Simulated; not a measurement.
# Ag2Hg4Ti2, r2SCAN: a self-consistent calculation at fixed positions

Program: an electronic-structure code (development build), plane waves with its own PAW datasets. The cell is disordered. It was generated, and needn't be a real material.

## Input

Lengths are in Å, energies in eV and positions fractional. Keys for the starting density, mixing and convergence are left out.

```yaml
crystal:
  lattice:
    - [5.035266, 0.44235, -0.083756]
    - [0.221261, 5.468361, -0.371548]
    - [-0.390577, -0.574817, 5.250517]
  atoms:
    - { symbol: Ag, position: [0.991786, 0.910964, 0.662594] }
    - { symbol: Ag, position: [0.757275, 0.833759, 0.069408] }
    - { symbol: Hg, position: [0.369145, 0.56618, 0.769381] }
    - { symbol: Hg, position: [0.897097, 0.388429, 0.822901] }
    - { symbol: Hg, position: [0.503752, 0.103718, 0.74477] }
    - { symbol: Hg, position: [0.820107, 0.512429, 0.383236] }
    - { symbol: Ti, position: [0.209771, 0.129937, 0.147977] }
    - { symbol: Ti, position: [0.294793, 0.642177, 0.276576] }
kpoints:
  mp_grid: { grid: [4, 4, 4], shift: [0.0, 0.0, 0.0] }
magnetization:
  spin_polarized: false
scf:
  occupations: { method: fermi_dirac }
  lower_state_search: "off"
hamiltonian:
  pseudopotentials: { kind: paw }
  xc: r2scan
basis:
  ecutwfc: 500
```

## Result

- Free energy: -75522.5088 eV per cell, -9440.3136 eV per atom (its zero depends on the PAW datasets)
- Energy extrapolated to zero smearing: -75522.4033 eV per cell
- Valence electrons: 142
- k-points at the start of the run: 36
- Spin: not polarised

Electrons near each atom are the smooth valence density's integral over a sphere (radii in Å: Ag 1.40, Hg 1.40, Ti 1.40). The spheres may overlap, only waves up to 11 Å⁻¹ are summed, and the values aren't ionic charges.

| Atom | Electrons |
|---|---|
| Ag 1 | 18.46 |
| Ag 2 | 18.39 |
| Hg 3 | 19.01 |
| Hg 4 | 19.07 |
| Hg 5 | 18.95 |
| Hg 6 | 18.99 |
| Ti 7 | 10.77 |
| Ti 8 | 10.93 |

Long-wave Fourier components of the smooth valence density, as its integral over the cell times exp(-iG·r), in electrons:

| h k l | d, Å | Re | Im |
|---|---|---|---|
| 0 1 0 | 5.363 | -9.14 | 10.5 |
| 0 0 1 | 5.195 | 7.01 | 26.7 |
| 1 0 0 | 4.998 | 9.06 | 11.5 |
| 0 1 -1 | 4.090 | -4.31 | -7.94 |
| 1 1 0 | 3.882 | -5.54 | 0.22 |
| 1 0 -1 | 3.752 | -7.56 | 7.43 |
| 1 0 1 | 3.469 | -3.21 | -3.31 |
| 1 -1 0 | 3.466 | 1.30 | -4.79 |
| 0 1 1 | 3.453 | 19.9 | 4.51 |
| 1 1 -1 | 3.423 | 1.36 | -12.9 |
| 1 -1 1 | 2.958 | 5.45 | 5.49 |
| 1 1 1 | 2.869 | -26.9 | 13.9 |
| 1 -1 -1 | 2.814 | 8.97 | 25.1 |
| 0 2 0 | 2.681 | 21.1 | -2.19 |

This state isn't known to be the ground state.
